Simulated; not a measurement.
# Si2Co2La, r2SCAN: a self-consistent calculation at fixed positions

Program: an electronic-structure code (development build), plane waves with its own PAW datasets. The cell is a known structure type with other elements put in, at an estimated volume. It was generated, and needn't be a real material.

## Input

Lengths are in Å, energies in eV and positions fractional. Keys for the starting density, mixing and convergence are left out.

```yaml
crystal:
  lattice:
    - [0.0, 4.011528, 0.0]
    - [4.011528, 0.0, 0.0]
    - [2.005764, 2.005764, -4.968546]
  atoms:
    - { symbol: Si, position: [0.38, 0.38, 0.24] }
    - { symbol: Si, position: [0.62, 0.62, 0.76] }
    - { symbol: Co, position: [0.75, 0.25, 0.5] }
    - { symbol: Co, position: [0.25, 0.75, 0.5] }
    - { symbol: La, position: [0.0, 0.0, 0.0] }
kpoints:
  mp_grid: { grid: [5, 5, 4], shift: [0.5, 0.5, 0.0] }
magnetization:
  spin_polarized: false
scf:
  occupations: { method: fermi_dirac, width: 0.103 }
  lower_state_search: "off"
hamiltonian:
  pseudopotentials: { kind: paw }
  xc: r2scan
basis:
  ecutwfc: 500
```

## Result

- Free energy: -17808.7431 eV per cell, -3561.7486 eV per atom (its zero depends on the PAW datasets)
- Energy extrapolated to zero smearing: -17808.6889 eV per cell
- Valence electrons: 53
- k-points at the start of the run: 33
- Spin: not polarised

Electrons near each atom are the smooth valence density's integral over a sphere (radii in Å: Si 1.40, Co 1.39, La 1.40). The spheres may overlap, only waves up to 11 Å⁻¹ are summed, and the values aren't ionic charges.

| Atom | Electrons |
|---|---|
| Si 1 | 3.70 |
| Si 2 | 3.70 |
| Co 3 | 16.79 |
| Co 4 | 16.79 |
| La 5 | 8.32 |

Long-wave Fourier components of the smooth valence density, as its integral over the cell times exp(-iG·r), in electrons:

| h k l | d, Å | Re | Im |
|---|---|---|---|
| 0 0 1 | 4.968 | -22.6 | 0.00 |
| 0 1 0 | 3.720 | 2.92 | 0.00 |
| 0 1 1 | 3.720 | 2.93 | 0.00 |
| 1 0 0 | 3.720 | 2.92 | 0.00 |
| 1 0 1 | 3.720 | 2.93 | 0.00 |
| 1 1 1 | 2.837 | -19.2 | 0.00 |
| 1 -1 0 | 2.837 | -19.2 | 0.00 |
| 0 1 2 | 2.554 | 3.65 | 0.00 |
| 0 1 -1 | 2.554 | 3.65 | 0.00 |
| 1 0 2 | 2.554 | 3.65 | 0.00 |
| 1 0 -1 | 2.554 | 3.65 | 0.00 |
| 0 0 2 | 2.484 | 24.1 | 0.00 |
| 1 1 0 | 2.463 | 25.1 | 0.00 |
| 1 1 2 | 2.463 | 25.1 | 0.00 |

This state isn't known to be the ground state.
